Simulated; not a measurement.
# EuGa3Cu, r2SCAN: a self-consistent calculation at fixed positions

Program: an electronic-structure code (development build), plane waves with its own PAW datasets. The cell is a crystal's, with a point defect. It was generated, and needn't be a real material.

## Input

Lengths are in Å, energies in eV and positions fractional. Keys for the starting density, mixing and convergence are left out.

```yaml
crystal:
  lattice:
    - [0.003437, 4.337638, 0.013637]
    - [4.309882, 0.003437, 0.002697]
    - [2.153274, 2.153423, -5.407823]
  atoms:
    - { symbol: Eu, position: [0.130572, 0.132065, 0.738478], spin: 2.1 }
    - { symbol: Ga, position: [0.529375, 0.503917, 0.968788] }
    - { symbol: Ga, position: [0.892907, 0.38031, 0.233053] }
    - { symbol: Cu, position: [0.393063, 0.889908, 0.234144], spin: 0.3 }
    - { symbol: Ga, position: [0.746126, 0.769247, 0.484587] }
kpoints:
  mp_grid: { grid: [5, 5, 4], shift: [0.5, 0.0, 0.0] }
magnetization:
  spin_polarized: true
  magnetic_field: -316.71
scf:
  occupations: { method: gaussian, width: 0.0935 }
hamiltonian:
  pseudopotentials: { kind: paw }
  xc: r2scan
basis:
  ecutwfc: 500
```

## Result

- Free energy: -26784.6250 eV per cell, -5356.9250 eV per atom (its zero depends on the PAW datasets)
- Energy extrapolated to zero smearing: -26784.6204 eV per cell
- Valence electrons: 75
- k-points at the start of the run: 51
- Spin: collinear
- Total spin moment of the cell: about -7.0 μB

Electrons near each atom are the smooth valence density's integral over a sphere (radii in Å: Eu 1.40, Ga 1.40, Cu 1.40). The spheres may overlap, only waves up to 11 Å⁻¹ are summed, and the values aren't ionic charges. The spin moments are the program's own, from other spheres that don't overlap.

| Atom | Electrons | Spin moment, μB |
|---|---|---|
| Eu 1 | 14.75 | -6.81 |
| Ga 2 | 12.16 | 0.01 |
| Ga 3 | 12.11 | 0.01 |
| Cu 4 | 18.50 | 0.00 |
| Ga 5 | 12.19 | 0.00 |

Long-wave Fourier components of the smooth valence density, as its integral over the cell times exp(-iG·r), in electrons:

| h k l | d, Å | Re | Im |
|---|---|---|---|
| 0 0 1 | 5.416 | 1.78 | -13.7 |
| 1 0 0 | 4.035 | -6.94 | -0.03 |
| 1 0 1 | 4.018 | -5.06 | 2.54 |
| 0 1 0 | 4.006 | 3.81 | 5.04 |
| 0 1 1 | 4.003 | 1.36 | -8.14 |
| 1 1 1 | 3.060 | 4.37 | 1.77 |
| 1 -1 0 | 3.055 | 4.08 | 0.98 |
| 1 0 -1 | 2.784 | -12.9 | -15.6 |
| 0 1 -1 | 2.769 | -20.0 | -7.50 |
| 1 0 2 | 2.767 | -13.9 | 16.3 |
| 0 1 2 | 2.766 | -19.6 | 7.50 |
| 0 0 2 | 2.708 | -14.3 | -0.87 |
| 1 1 0 | 2.670 | -4.92 | -31.5 |
| 1 -1 -1 | 2.665 | -4.29 | -34.0 |

This state isn't known to be the ground state.
